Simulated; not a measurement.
# BeSe, BLYP: a self-consistent calculation at fixed positions

Program: an electronic-structure code (development build), plane waves with its own PAW datasets. The cell is a known structure type with other elements put in, at an estimated volume. It was generated, and needn't be a real material.

## Input

Lengths are in Å, energies in eV and positions fractional. Keys for the starting density, mixing and convergence are left out.

```yaml
crystal:
  lattice:
    - [0.0, 2.536383, 2.536383]
    - [2.536383, 0.0, 2.536383]
    - [2.536383, 2.536383, 0.0]
  atoms:
    - { symbol: Be, position: [0.0, 0.0, 0.0] }
    - { symbol: Se, position: [0.25, 0.25, 0.25] }
kpoints:
  mp_grid: { grid: [6, 6, 6], shift: [0.0, 0.0, 0.0] }
magnetization:
  spin_polarized: false
scf:
  occupations: { method: methfessel_paxton, width: 0.0161 }
  lower_state_search: "off"
hamiltonian:
  pseudopotentials: { kind: paw }
  xc: blyp
basis:
  ecutwfc: 420
```

## Result

- Free energy: -5574.7993 eV per cell, -2787.3997 eV per atom (its zero depends on the PAW datasets)
- Energy extrapolated to zero smearing: -5574.7993 eV per cell
- Valence electrons: 18
- k-points at the start of the run: 16
- Spin: not polarised

Electrons near each atom are the smooth valence density's integral over a sphere (radii in Å: Be 1.31, Se 1.40). The spheres may overlap, only waves up to 11 Å⁻¹ are summed, and the values aren't ionic charges.

| Atom | Electrons |
|---|---|
| Be 1 | 2.28 |
| Se 2 | 15.35 |

Long-wave Fourier components of the smooth valence density, as its integral over the cell times exp(-iG·r), in electrons:

| h k l | d, Å | Re | Im |
|---|---|---|---|
| 0 1 0 | 2.929 | 0.55 | -10.8 |
| 1 0 0 | 2.929 | 0.55 | -10.8 |
| 1 1 1 | 2.929 | 0.55 | 10.8 |
| 0 0 1 | 2.929 | 0.55 | -10.8 |
| 0 1 1 | 2.536 | -9.37 | 0.00 |
| 1 0 1 | 2.536 | -9.37 | 0.00 |
| 1 1 0 | 2.536 | -9.37 | 0.00 |
| 1 -1 0 | 1.794 | 6.92 | 0.00 |
| 1 2 1 | 1.794 | 6.92 | 0.00 |
| 2 1 1 | 1.794 | 6.92 | 0.00 |
| 0 1 -1 | 1.794 | 6.92 | 0.00 |
| 1 0 -1 | 1.794 | 6.92 | 0.00 |
| 1 1 2 | 1.794 | 6.92 | 0.00 |
| 0 2 1 | 1.530 | -0.11 | 5.69 |

This state isn't known to be the ground state.
